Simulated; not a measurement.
# Cl4Bi2Ag2S2, r2SCAN: a self-consistent calculation at fixed positions

Program: an electronic-structure code (development build), plane waves with its own PAW datasets. The cell is strained, with displaced atoms. It was generated, and needn't be a real material.

## Input

Lengths are in Å, energies in eV and positions fractional. Keys for the starting density, mixing and convergence are left out.

```yaml
crystal:
  lattice:
    - [3.914361, -0.09289, 0.013225]
    - [2.117556, -7.001268, -0.047197]
    - [-0.029388, -0.069256, -8.80088]
  atoms:
    - { symbol: Cl, position: [0.328235, 0.313211, 0.444146] }
    - { symbol: Cl, position: [0.65943, 0.680394, 0.948229] }
    - { symbol: Cl, position: [0.627233, 0.707043, 0.544994] }
    - { symbol: Cl, position: [0.336109, 0.325055, 0.069486] }
    - { symbol: Bi, position: [0.285358, 0.411075, 0.75124] }
    - { symbol: Bi, position: [0.694394, 0.594899, 0.249451] }
    - { symbol: Ag, position: [0.005881, 0.986964, 0.498843] }
    - { symbol: Ag, position: [0.97615, 0.997508, 0.003072] }
    - { symbol: S, position: [0.924408, 0.177612, 0.744519] }
    - { symbol: S, position: [0.092082, 0.83754, 0.248633] }
kpoints:
  mp_grid: { grid: [5, 3, 2], shift: [0.0, 0.5, 0.5] }
magnetization:
  spin_polarized: false
scf:
  occupations: { method: fermi_dirac }
  lower_state_search: "off"
hamiltonian:
  pseudopotentials: { kind: paw }
  xc: r2scan
basis:
  ecutwfc: 500
```

## Result

- Free energy: -46182.8047 eV per cell, -4618.2805 eV per atom (its zero depends on the PAW datasets)
- Energy extrapolated to zero smearing: -46182.8046 eV per cell
- Valence electrons: 108
- k-points at the start of the run: 15
- Spin: not polarised

Electrons near each atom are the smooth valence density's integral over a sphere (radii in Å: Cl 1.28, Bi 1.40, Ag 1.40, S 1.32). The spheres may overlap, only waves up to 11 Å⁻¹ are summed, and the values aren't ionic charges.

| Atom | Electrons |
|---|---|
| Cl 1 | 6.20 |
| Cl 2 | 6.22 |
| Cl 3 | 6.24 |
| Cl 4 | 6.20 |
| Bi 5 | 12.62 |
| Bi 6 | 12.64 |
| Ag 7 | 17.98 |
| Ag 8 | 17.96 |
| S 9 | 5.42 |
| S 10 | 5.49 |

Long-wave Fourier components of the smooth valence density, as its integral over the cell times exp(-iG·r), in electrons:

| h k l | d, Å | Re | Im |
|---|---|---|---|
| 0 0 1 | 8.800 | -0.28 | -1.61 |
| 0 1 0 | 6.948 | 8.74 | 2.20 |
| 0 1 1 | 5.496 | 12.7 | -1.40 |
| 0 1 -1 | 5.412 | -15.0 | -0.55 |
| 0 0 2 | 4.400 | 17.3 | -0.89 |
| 1 1 0 | 3.812 | 19.5 | 1.79 |
| 0 1 2 | 3.744 | 35.5 | 1.78 |
| 1 0 0 | 3.720 | 19.5 | 0.14 |
| 0 1 -2 | 3.691 | 36.5 | 3.00 |
| 1 1 -1 | 3.501 | 9.08 | 3.00 |
| 1 1 1 | 3.494 | -8.85 | 1.14 |
| 0 2 0 | 3.474 | 19.5 | 3.80 |
| 1 0 -1 | 3.440 | -8.74 | 2.20 |
| 1 0 1 | 3.413 | 9.33 | 4.03 |

This state isn't known to be the ground state.
